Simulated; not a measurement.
# Pu2S4, PBE: a self-consistent calculation at fixed positions

Program: an electronic-structure code (development build), plane waves with its own PAW datasets. The cell matches entry 2101580 of the Crystallography Open Database, at 1.015 times its volume per atom.

## Input

Lengths are in Å, energies in eV and positions fractional. Keys for the starting density, mixing and convergence are left out.

```yaml
crystal:
  lattice:
    - [3.963004, 0.0, 0.0]
    - [0.0, 3.963004, 0.0]
    - [0.0, 0.0, 8.002393]
  atoms:
    - { symbol: Pu, position: [0.0, 0.0, 0.018] }
    - { symbol: Pu, position: [0.5, 0.5, 0.482] }
    - { symbol: S, position: [0.0, 0.0, 0.385] }
    - { symbol: S, position: [0.5, 0.5, 0.115] }
    - { symbol: S, position: [0.5, 0.0, 0.75] }
    - { symbol: S, position: [0.0, 0.5, 0.75] }
kpoints:
  mp_grid: { grid: [5, 5, 3], shift: [0.0, 0.0, 0.0] }
magnetization:
  spin_polarized: false
scf:
  occupations: { method: fermi_dirac }
  lower_state_search: "off"
hamiltonian:
  pseudopotentials: { kind: paw }
  xc: pbe
basis:
  ecutwfc: 420
```

## Result

- Free energy: -33756.0655 eV per cell, -5626.0109 eV per atom (its zero depends on the PAW datasets)
- Energy extrapolated to zero smearing: -33755.5446 eV per cell
- Valence electrons: 56
- k-points at the start of the run: 12
- Spin: not polarised

Electrons near each atom are the smooth valence density's integral over a sphere (radii in Å: Pu 1.40, S 1.32). The spheres may overlap, only waves up to 11 Å⁻¹ are summed, and the values aren't ionic charges.

| Atom | Electrons |
|---|---|
| Pu 1 | 13.15 |
| Pu 2 | 13.15 |
| S 3 | 5.35 |
| S 4 | 5.35 |
| S 5 | 5.24 |
| S 6 | 5.24 |

Long-wave Fourier components of the smooth valence density, as the integral over the cell of the density times exp(-iG·r), in electrons:

| h k l | d, Å | Re | Im |
|---|---|---|---|
| 0 0 1 | 8.002 | 0.00 | 0.43 |
| 0 0 2 | 4.001 | 12.9 | 0.00 |
| 0 1 1 | 3.551 | 12.7 | 0.00 |
| 0 1 -1 | 3.551 | 12.7 | 0.00 |
| 1 0 1 | 3.551 | 12.7 | 0.00 |
| 1 0 -1 | 3.551 | 12.7 | 0.00 |
| 0 1 2 | 2.816 | 0.00 | 1.69 |
| 0 1 -2 | 2.816 | 0.00 | -1.69 |
| 1 0 2 | 2.816 | 0.00 | 1.69 |
| 1 0 -2 | 2.816 | 0.00 | -1.69 |
| 1 1 0 | 2.802 | 13.5 | 0.00 |
| 1 -1 0 | 2.802 | 13.5 | 0.00 |
| 0 0 3 | 2.667 | 0.00 | -11.6 |
| 1 1 1 | 2.645 | 0.00 | -8.13 |

This state isn't known to be the ground state.
